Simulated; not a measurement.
# Pb2Sc6, PBE: a self-consistent calculation at fixed positions

Program: an electronic-structure code (development build), plane waves with its own PAW datasets. The cell is disordered. It was generated, and needn't be a real material.

## Input

Lengths are in Å, energies in eV and positions fractional. Keys for the starting density, mixing and convergence are left out.

```yaml
crystal:
  lattice:
    - [5.313826, -0.093212, -0.526]
    - [-0.210819, 6.72601, -0.937357]
    - [0.337592, 0.439237, 5.263685]
  atoms:
    - { symbol: Pb, position: [0.338428, 0.085237, 0.429779] }
    - { symbol: Pb, position: [0.135226, 0.721191, 0.479768] }
    - { symbol: Sc, position: [0.686627, 0.573023, 0.095992] }
    - { symbol: Sc, position: [0.180427, 0.391803, 0.136236] }
    - { symbol: Sc, position: [0.219185, 0.978719, 0.916221] }
    - { symbol: Sc, position: [0.723694, 0.371179, 0.581174] }
    - { symbol: Sc, position: [0.733232, 0.117739, 0.091552] }
    - { symbol: Sc, position: [0.65321, 0.811395, 0.646679] }
kpoints:
  mp_grid: { grid: [4, 3, 4], shift: [0.5, 0.0, 0.5] }
magnetization:
  spin_polarized: false
scf:
  occupations: { method: fermi_dirac }
  lower_state_search: "off"
hamiltonian:
  pseudopotentials: { kind: paw }
  xc: pbe
basis:
  ecutwfc: 420
```

## Result

- Free energy: -36624.8176 eV per cell, -4578.1022 eV per atom (its zero depends on the PAW datasets)
- Energy extrapolated to zero smearing: -36624.6091 eV per cell
- Valence electrons: 94
- k-points at the start of the run: 24
- Spin: not polarised

Electrons near each atom are the smooth valence density's integral over a sphere (radii in Å: Pb 1.40, Sc 1.40). The spheres may overlap, only waves up to 11 Å⁻¹ are summed, and the values aren't ionic charges.

| Atom | Electrons |
|---|---|
| Pb 1 | 12.47 |
| Pb 2 | 12.35 |
| Sc 3 | 9.60 |
| Sc 4 | 9.63 |
| Sc 5 | 9.72 |
| Sc 6 | 9.54 |
| Sc 7 | 9.64 |
| Sc 8 | 9.71 |

Long-wave Fourier components of the smooth valence density, as its integral over the cell times exp(-iG·r), in electrons:

| h k l | d, Å | Re | Im |
|---|---|---|---|
| 0 1 0 | 6.779 | 5.79 | 0.67 |
| 1 0 0 | 5.334 | -4.01 | -1.49 |
| 0 0 1 | 5.280 | -5.92 | -6.85 |
| 0 1 -1 | 4.289 | 8.42 | -14.6 |
| 1 -1 0 | 4.268 | -6.76 | -15.1 |
| 1 1 0 | 4.119 | -4.13 | -8.66 |
| 0 1 1 | 4.053 | -10.2 | -2.62 |
| 1 0 -1 | 3.826 | 8.59 | 7.43 |
| 1 0 1 | 3.683 | -3.76 | 2.59 |
| 0 2 0 | 3.389 | 3.76 | -2.40 |
| 1 1 -1 | 3.355 | -5.37 | -7.24 |
| 1 -1 1 | 3.330 | 12.3 | 12.4 |
| 1 -1 -1 | 3.309 | 7.46 | 10.7 |
| 1 1 1 | 3.150 | 8.15 | 0.29 |

This state isn't known to be the ground state.
